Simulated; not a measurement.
# ScSi2, PBEsol: a self-consistent calculation at fixed positions

Program: an electronic-structure code (development build), plane waves with its own PAW datasets. The cell is a known structure type with other elements put in, at an estimated volume. It was generated, and needn't be a real material.

## Input

Lengths are in Å, energies in eV and positions fractional. Keys for the starting density, mixing and convergence are left out.

```yaml
crystal:
  lattice:
    - [1.833061, 3.174955, 0.0]
    - [-1.833061, 3.174955, 0.0]
    - [0.0, 0.0, 4.096746]
  atoms:
    - { symbol: Sc, position: [0.0, 0.0, 0.0] }
    - { symbol: Si, position: [0.3333, 0.3334, 0.5] }
    - { symbol: Si, position: [0.6666, 0.6667, 0.5] }
kpoints:
  mp_grid: { grid: [6, 6, 5], shift: [0.0, 0.0, 0.5] }
magnetization:
  spin_polarized: false
scf:
  occupations: { method: cold, width: 0.0135 }
  lower_state_search: "off"
hamiltonian:
  pseudopotentials: { kind: paw }
  xc: pbesol
basis:
  ecutwfc: 420
```

## Result

- Free energy: -3354.9121 eV per cell, -1118.3040 eV per atom (its zero depends on the PAW datasets)
- Energy extrapolated to zero smearing: -3354.9121 eV per cell
- Valence electrons: 19
- k-points at the start of the run: 39
- Spin: not polarised

Electrons near each atom are the smooth valence density's integral over a sphere (radii in Å: Sc 1.40, Si 1.40). The spheres may overlap, only waves up to 11 Å⁻¹ are summed, and the values aren't ionic charges.

| Atom | Electrons |
|---|---|
| Sc 1 | 9.61 |
| Si 2 | 4.18 |
| Si 3 | 4.18 |

Long-wave Fourier components of the smooth valence density, as its integral over the cell times exp(-iG·r), in electrons:

| h k l | d, Å | Re | Im |
|---|---|---|---|
| 0 0 1 | 4.097 | 3.76 | 0.00 |
| 1 1 0 | 3.175 | 5.33 | 0.00 |
| 0 1 0 | 3.175 | 5.32 | 0.00 |
| 1 0 0 | 3.175 | 5.32 | 0.00 |
| 1 1 1 | 2.510 | 5.90 | 0.00 |
| 1 1 -1 | 2.510 | 5.90 | 0.00 |
| 0 1 1 | 2.510 | 5.90 | 0.00 |
| 0 1 -1 | 2.510 | 5.90 | 0.00 |
| 1 0 1 | 2.510 | 5.90 | 0.00 |
| 1 0 -1 | 2.510 | 5.90 | 0.00 |
| 0 0 2 | 2.048 | 4.44 | 0.00 |
| 2 1 0 | 1.833 | 3.35 | 0.00 |
| 1 2 0 | 1.833 | 3.35 | 0.00 |
| 1 -1 0 | 1.833 | 3.35 | 0.00 |

This state isn't known to be the ground state.
